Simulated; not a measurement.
# CaZn5, r2SCAN: a self-consistent calculation at fixed positions

Program: an electronic-structure code (development build), plane waves with its own PAW datasets. The cell is a known structure type with other elements put in, at an estimated volume. It was generated, and needn't be a real material.

## Input

Lengths are in Å, energies in eV and positions fractional. Keys for the starting density, mixing and convergence are left out.

```yaml
crystal:
  lattice:
    - [2.722987, 4.716347, 0.0]
    - [-2.722987, 4.716347, 0.0]
    - [0.0, 0.0, 4.23003]
  atoms:
    - { symbol: Ca, position: [0.0, 0.0, 0.0] }
    - { symbol: Zn, position: [0.3333, 0.3334, 0.0] }
    - { symbol: Zn, position: [0.6666, 0.6667, 0.0] }
    - { symbol: Zn, position: [0.5, 0.5, 0.5] }
    - { symbol: Zn, position: [0.5, 0.0, 0.5] }
    - { symbol: Zn, position: [0.0, 0.5, 0.5] }
kpoints:
  mp_grid: { grid: [4, 4, 4], shift: [0.0, 0.0, 0.5] }
magnetization:
  spin_polarized: false
scf:
  occupations: { method: fermi_dirac }
  lower_state_search: "off"
hamiltonian:
  pseudopotentials: { kind: paw }
  xc: r2scan
basis:
  ecutwfc: 500
```

## Result

- Free energy: -18451.4586 eV per cell, -3075.2431 eV per atom (its zero depends on the PAW datasets)
- Energy extrapolated to zero smearing: -18451.4121 eV per cell
- Valence electrons: 70
- k-points at the start of the run: 14
- Spin: not polarised

Electrons near each atom are the smooth valence density's integral over a sphere (radii in Å: Ca 1.40, Zn 1.40). The spheres may overlap, only waves up to 11 Å⁻¹ are summed, and the values aren't ionic charges.

| Atom | Electrons |
|---|---|
| Ca 1 | 8.35 |
| Zn 2 | 11.36 |
| Zn 3 | 11.36 |
| Zn 4 | 11.35 |
| Zn 5 | 11.35 |
| Zn 6 | 11.35 |

Long-wave Fourier components of the smooth valence density, as its integral over the cell times exp(-iG·r), in electrons:

| h k l | d, Å | Re | Im |
|---|---|---|---|
| 0 1 0 | 4.716 | -12.9 | 0.00 |
| 1 0 0 | 4.716 | -12.9 | 0.00 |
| 1 1 0 | 4.716 | -12.9 | 0.00 |
| 0 0 1 | 4.230 | -2.80 | 0.00 |
| 0 1 1 | 3.149 | 5.77 | 0.00 |
| 0 1 -1 | 3.149 | 5.77 | 0.00 |
| 1 0 1 | 3.149 | 5.77 | 0.00 |
| 1 0 -1 | 3.149 | 5.77 | 0.00 |
| 1 1 1 | 3.149 | 5.78 | 0.00 |
| 1 1 -1 | 3.149 | 5.78 | 0.00 |
| 1 -1 0 | 2.723 | 13.0 | 0.01 |
| 1 2 0 | 2.723 | 13.0 | -0.01 |
| 2 1 0 | 2.723 | 13.0 | 0.01 |
| 0 2 0 | 2.358 | 18.9 | 0.00 |

This state isn't known to be the ground state.
